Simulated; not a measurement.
# ZnCl2, r2SCAN: a self-consistent calculation at fixed positions

Program: an electronic-structure code (development build), plane waves with its own PAW datasets. The cell is a known structure type with other elements put in, then strained and with its atoms displaced. It was generated, and needn't be a real material.

## Input

Lengths are in Å, energies in eV and positions fractional. Keys for the starting density, mixing and convergence are left out.

```yaml
crystal:
  lattice:
    - [3.844544, -0.048155, 0.07042]
    - [-1.963975, 3.294927, -0.019114]
    - [0.139959, -2.150963, 6.119715]
  atoms:
    - { symbol: Zn, position: [0.996115, 0.038402, 0.011823] }
    - { symbol: Cl, position: [0.235996, 0.516666, 0.755225] }
    - { symbol: Cl, position: [0.76086, 0.527826, 0.249982] }
kpoints:
  mp_grid: { grid: [6, 6, 3], shift: [0.5, 0.5, 0.5] }
magnetization:
  spin_polarized: false
scf:
  occupations: { method: fermi_dirac }
  lower_state_search: "off"
hamiltonian:
  pseudopotentials: { kind: paw }
  xc: r2scan
basis:
  ecutwfc: 500
```

## Result

- Free energy: -5496.1524 eV per cell, -1832.0508 eV per atom (its zero depends on the PAW datasets)
- Energy extrapolated to zero smearing: -5496.1524 eV per cell
- Valence electrons: 26
- k-points at the start of the run: 54
- Spin: not polarised

Electrons near each atom are the smooth valence density's integral over a sphere (radii in Å: Zn 1.40, Cl 1.28). The spheres may overlap, only waves up to 11 Å⁻¹ are summed, and the values aren't ionic charges.

| Atom | Electrons |
|---|---|
| Zn 1 | 10.71 |
| Cl 2 | 6.13 |
| Cl 3 | 6.15 |

Long-wave Fourier components of the smooth valence density, as the integral over the cell of the density times exp(-iG·r), in electrons:

| h k l | d, Å | Re | Im |
|---|---|---|---|
| 0 0 1 | 6.127 | 10.8 | -0.76 |
| 1 -1 0 | 3.280 | 8.02 | 2.23 |
| 1 0 0 | 3.246 | 9.25 | 0.21 |
| 0 1 -1 | 3.214 | 8.07 | -1.38 |
| 1 -1 1 | 3.175 | 0.92 | 0.64 |
| 0 1 0 | 3.091 | 1.01 | -1.02 |
| 0 0 2 | 3.064 | 1.20 | -1.02 |
| 1 0 -1 | 3.051 | 1.27 | 0.65 |
| 1 0 1 | 2.715 | 13.8 | -0.44 |
| 1 -1 -1 | 2.673 | 13.1 | 3.58 |
| 0 1 -2 | 2.651 | 13.4 | -1.33 |
| 1 -1 2 | 2.510 | 7.45 | 0.88 |
| 0 1 1 | 2.456 | 7.09 | -2.32 |
| 1 0 -2 | 2.402 | 6.63 | 1.25 |

This state isn't known to be the ground state.
